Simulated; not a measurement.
# S2CuSc, PBE: a self-consistent calculation at fixed positions

Program: an electronic-structure code (development build), plane waves with its own PAW datasets. The cell is a crystal's, with a point defect. It was generated, and needn't be a real material.

## Input

Lengths are in Å, energies in eV and positions fractional. Keys for the starting density, mixing and convergence are left out.

```yaml
crystal:
  lattice:
    - [1.845238, 3.192135, 0.006236]
    - [-1.846721, 3.192992, 0.006305]
    - [-0.000112, 0.011827, 6.02796]
  atoms:
    - { symbol: S, position: [0.330384, 0.341687, 0.769273] }
    - { symbol: Cu, position: [0.678596, 0.652293, 0.256449], spin: 1, spin_axis: [-2.0e-05, 0.00196, 1.0] }
    - { symbol: S, position: [0.361837, 0.333883, 0.421033] }
    - { symbol: Sc, position: [0.990366, 0.021876, 0.977856] }
kpoints:
  mp_grid: { grid: [6, 6, 3], shift: [0.0, 0.0, 0.5] }
magnetization:
  noncollinear: true
  spin_orbit: false
scf:
  occupations: { method: cold, width: 0.0291 }
hamiltonian:
  pseudopotentials: { kind: paw }
  xc: pbe
basis:
  ecutwfc: 420
```

## Result

- Free energy: -10567.3266 eV per cell, -2641.8317 eV per atom (its zero depends on the PAW datasets)
- Energy extrapolated to zero smearing: -10567.3266 eV per cell
- Valence electrons: 42
- k-points at the start of the run: 56
- Spin: spinor wavefunctions, with every site's spin moment under 0.01 μB

Electrons near each atom are the smooth valence density's integral over a sphere (radii in Å: S 1.32, Cu 1.40, Sc 1.40). The spheres may overlap, only waves up to 11 Å⁻¹ are summed, and the values aren't ionic charges.

| Atom | Electrons |
|---|---|
| S 1 | 5.63 |
| Cu 2 | 18.83 |
| S 3 | 5.52 |
| Sc 4 | 9.70 |

Long-wave Fourier components of the smooth valence density, as the integral over the cell of the density times exp(-iG·r), in electrons:

| h k l | d, Å | Re | Im |
|---|---|---|---|
| 0 0 1 | 6.028 | 4.82 | -13.8 |
| 0 1 0 | 3.197 | -5.09 | 6.48 |
| 1 0 0 | 3.196 | -3.13 | 9.23 |
| 1 1 0 | 3.192 | -3.01 | -8.40 |
| 0 0 2 | 3.014 | -9.53 | 5.84 |
| 0 1 1 | 2.826 | 19.7 | 8.51 |
| 1 1 1 | 2.826 | -6.64 | 5.36 |
| 1 0 1 | 2.826 | 21.1 | 7.72 |
| 0 1 -1 | 2.822 | -5.67 | -8.03 |
| 1 0 -1 | 2.821 | -6.61 | -5.39 |
| 1 1 -1 | 2.817 | 19.9 | -8.58 |
| 1 1 2 | 2.196 | 10.3 | 10.2 |
| 0 1 2 | 2.195 | 12.3 | -10.0 |
| 1 0 2 | 2.195 | 10.0 | -10.0 |

This state isn't known to be the ground state.
